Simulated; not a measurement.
# BeAs, HSE06: a self-consistent calculation at fixed positions

Program: an electronic-structure code (development build), plane waves with its own PAW datasets. The cell is a known structure type with other elements put in, then strained and with its atoms displaced. It was generated, and needn't be a real material.

## Input

Lengths are in Å, energies in eV and positions fractional. Keys for the starting density, mixing and convergence are left out.

```yaml
crystal:
  lattice:
    - [0.012437, 2.963279, 2.913645]
    - [2.843475, 0.061567, 2.864514]
    - [2.842953, 2.913628, 0.062088]
  atoms:
    - { symbol: Be, position: [0.132624, 0.173701, 0.386935] }
    - { symbol: As, position: [0.957743, 0.995557, 0.987331] }
kpoints:
  mp_grid: { grid: [3, 3, 3], shift: [0, 0, 0] }
magnetization:
  spin_polarized: false
scf:
  occupations: { method: gaussian, width: 0.0273 }
hamiltonian:
  pseudopotentials: { kind: paw }
  xc: hse06
basis:
  ecutwfc: 420
```

## Result

The hybrid ran on the mesh above. Its free energy and density were then corrected to a 5×6×6 mesh, by adding the change that a PBE run showed between the two meshes.

- Free energy: -4948.6815 eV per cell, -2474.3408 eV per atom (its zero depends on the PAW datasets)
- Valence electrons: 17
- k-points at the start of the run: 14
- Spin: not polarised

Electrons near each atom are the smooth valence density's integral over a sphere (radii in Å: Be 1.31, As 1.40). The spheres may overlap, only waves up to 11 Å⁻¹ are summed, and the values aren't ionic charges.

| Atom | Electrons |
|---|---|
| Be 1 | 1.79 |
| As 2 | 13.94 |

Long-wave Fourier components of the smooth valence density, as its integral over the cell times exp(-iG·r), in electrons:

| h k l | d, Å | Re | Im |
|---|---|---|---|
| 1 1 1 | 3.362 | 9.80 | 4.50 |
| 1 0 0 | 3.343 | 10.8 | 2.35 |
| 0 1 0 | 3.269 | 10.9 | -0.24 |
| 0 0 1 | 3.268 | 10.0 | 0.53 |
| 1 0 1 | 2.906 | 8.79 | 3.40 |
| 1 1 0 | 2.856 | 9.18 | 2.40 |
| 0 1 1 | 2.837 | 9.23 | 1.23 |
| 2 1 1 | 2.078 | 6.03 | 4.53 |
| 1 1 2 | 2.034 | 6.27 | 3.07 |
| 1 -1 0 | 2.026 | 7.24 | 1.76 |
| 1 2 1 | 2.017 | 6.74 | 2.89 |
| 1 0 -1 | 2.008 | 6.90 | 1.29 |
| 0 1 -1 | 1.999 | 6.96 | -0.39 |
| 2 1 2 | 1.767 | 4.54 | 4.16 |

This state isn't known to be the ground state.
